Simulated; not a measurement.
# K2CrO2, B3LYP: a self-consistent calculation at fixed positions

Program: an electronic-structure code (development build), plane waves with its own PAW datasets. The cell is a known structure type with other elements put in, at an estimated volume. It was generated, and needn't be a real material.

## Input

Lengths are in Å, energies in eV and positions fractional. Keys for the starting density, mixing and convergence are left out.

```yaml
crystal:
  lattice:
    - [0.0, 3.960623, 0.0]
    - [3.960623, 0.0, 0.0]
    - [1.980311, 1.980311, -6.431904]
  atoms:
    - { symbol: K, position: [0.6574, 0.6574, 0.6852], spin: 0.0 }
    - { symbol: K, position: [0.3426, 0.3426, 0.3148], spin: 0.0 }
    - { symbol: Cr, position: [0.0, 0.0, 0.0], spin: 3.0 }
    - { symbol: O, position: [0.8686, 0.8686, 0.2628], spin: 0.0 }
    - { symbol: O, position: [0.1314, 0.1314, 0.7372], spin: 0.0 }
kpoints:
  mp_grid: { grid: [5, 5, 3], shift: [0, 0, 0] }
magnetization:
  spin_polarized: true
scf:
  occupations: { method: fermi_dirac }
hamiltonian:
  pseudopotentials: { kind: paw }
  xc: b3lyp
basis:
  ecutwfc: 420
```

## Result

- Free energy: -7611.6108 eV per cell, -1522.3222 eV per atom (its zero depends on the PAW datasets)
- Energy extrapolated to zero smearing: -7611.6102 eV per cell
- Valence electrons: 44
- k-points at the start of the run: 24
- Spin: collinear
- Total spin moment of the cell: about 2.0 μB

Electrons near each atom are the smooth valence density's integral over a sphere (radii in Å: K 1.40, Cr 1.40, O 0.95). The spheres may overlap, only waves up to 11 Å⁻¹ are summed, and the values aren't ionic charges. The spin moments are the program's own, from other spheres that don't overlap.

| Atom | Electrons | Spin moment, μB |
|---|---|---|
| K 1 | 7.87 | 0.00 |
| K 2 | 7.87 | 0.00 |
| Cr 3 | 14.57 | 1.56 |
| O 4 | 5.73 | -0.09 |
| O 5 | 5.73 | -0.09 |

Long-wave Fourier components of the smooth valence density, as its integral over the cell times exp(-iG·r), in electrons:

| h k l | d, Å | Re | Im |
|---|---|---|---|
| 0 0 1 | 6.432 | 5.64 | 0.00 |
| 0 1 0 | 3.785 | 10.9 | 0.00 |
| 0 1 1 | 3.785 | 10.9 | 0.00 |
| 1 0 0 | 3.785 | 10.9 | 0.00 |
| 1 0 1 | 3.785 | 10.9 | 0.00 |
| 0 0 2 | 3.216 | -7.10 | 0.00 |
| 0 1 2 | 2.909 | 11.7 | 0.00 |
| 0 1 -1 | 2.909 | 11.7 | 0.00 |
| 1 0 2 | 2.909 | 11.7 | 0.00 |
| 1 0 -1 | 2.909 | 11.7 | 0.00 |
| 1 -1 0 | 2.801 | 26.9 | 0.00 |
| 1 1 1 | 2.801 | 26.9 | 0.00 |
| 1 1 0 | 2.568 | 4.08 | 0.00 |
| 1 1 2 | 2.568 | 4.08 | 0.00 |

This state isn't known to be the ground state. A hybrid can settle in a wrong state on a partly filled d or f shell, so these values are doubtful.
